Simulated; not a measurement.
# F6ReK2, PBE: a self-consistent calculation at fixed positions

Program: an electronic-structure code (development build), plane waves with its own PAW datasets. The cell is a slab in vacuum. It was generated, and needn't be a real material.

## Input

Lengths are in Å, energies in eV and positions fractional. Keys for the starting density, mixing and convergence are left out.

```yaml
crystal:
  lattice:
    - [4.547291, 0.0, 0.0]
    - [-0.002805, -5.858885, 0.0]
    - [0.0, 0.0, 20.17420808]
  atoms:
    - { symbol: F, position: [0.763233, 0.619671, 0.39588951] }
    - { symbol: F, position: [0.772596, 0.879038, 0.51943264] }
    - { symbol: F, position: [0.748796, 0.122276, 0.39389761] }
    - { symbol: F, position: [0.224285, 0.117327, 0.47787239] }
    - { symbol: F, position: [0.241061, 0.630333, 0.48194509] }
    - { symbol: F, position: [0.221401, 0.375255, 0.60517403] }
    - { symbol: Re, position: [0.00251, 0.874678, 0.43953672] }
    - { symbol: K, position: [0.298082, 0.881764, 0.60610239] }
    - { symbol: K, position: [0.720856, 0.371931, 0.52033261] }
kpoints:
  mp_grid: { grid: [4, 3, 1], shift: [0.5, 0.5, 0.0] }
magnetization:
  spin_polarized: false
scf:
  occupations: { method: fermi_dirac }
hamiltonian:
  pseudopotentials: { kind: paw }
  xc: pbe
basis:
  ecutwfc: 420
efield:
  axis: 3
  dipole_correction: true
```

## Result

- Free energy: -18795.1571 eV per cell, -2088.3508 eV per atom (its zero depends on the PAW datasets)
- Energy extrapolated to zero smearing: -18794.9880 eV per cell
- Valence electrons: 75
- k-points at the start of the run: 6
- Spin: not polarised

Electrons near each atom are the smooth valence density's integral over a sphere (radii in Å: F 0.96, Re 1.40, K 1.40). The spheres may overlap, only waves up to 11 Å⁻¹ are summed, and the values aren't ionic charges.

| Atom | Electrons |
|---|---|
| F 1 | 6.63 |
| F 2 | 6.73 |
| F 3 | 6.62 |
| F 4 | 6.72 |
| F 5 | 6.69 |
| F 6 | 6.64 |
| Re 7 | 13.76 |
| K 8 | 7.79 |
| K 9 | 7.82 |

Long-wave Fourier components of the smooth valence density, as the integral over the cell of the density times exp(-iG·r), in electrons:

| h k l | d, Å | Re | Im |
|---|---|---|---|
| 0 0 1 | 20.174 | -66.6 | -4.14 |
| 0 0 2 | 10.087 | 45.3 | 7.77 |
| 0 0 3 | 6.725 | -20.0 | -10.3 |
| 0 1 0 | 5.859 | 8.90 | 8.10 |
| 0 1 1 | 5.626 | -5.03 | -10.6 |
| 0 1 -1 | 5.626 | -11.2 | -4.42 |
| 0 1 2 | 5.066 | 0.42 | 11.5 |
| 0 1 -2 | 5.066 | 11.6 | 0.32 |
| 0 0 4 | 5.044 | 0.35 | 11.1 |
| 1 0 0 | 4.547 | 11.6 | -0.01 |
| 1 0 1 | 4.436 | 1.70 | -4.95 |
| 1 0 -1 | 4.436 | -23.3 | 4.91 |
| 0 1 3 | 4.418 | 3.81 | -10.8 |
| 0 1 -3 | 4.418 | -10.4 | 3.39 |

This state isn't known to be the ground state.
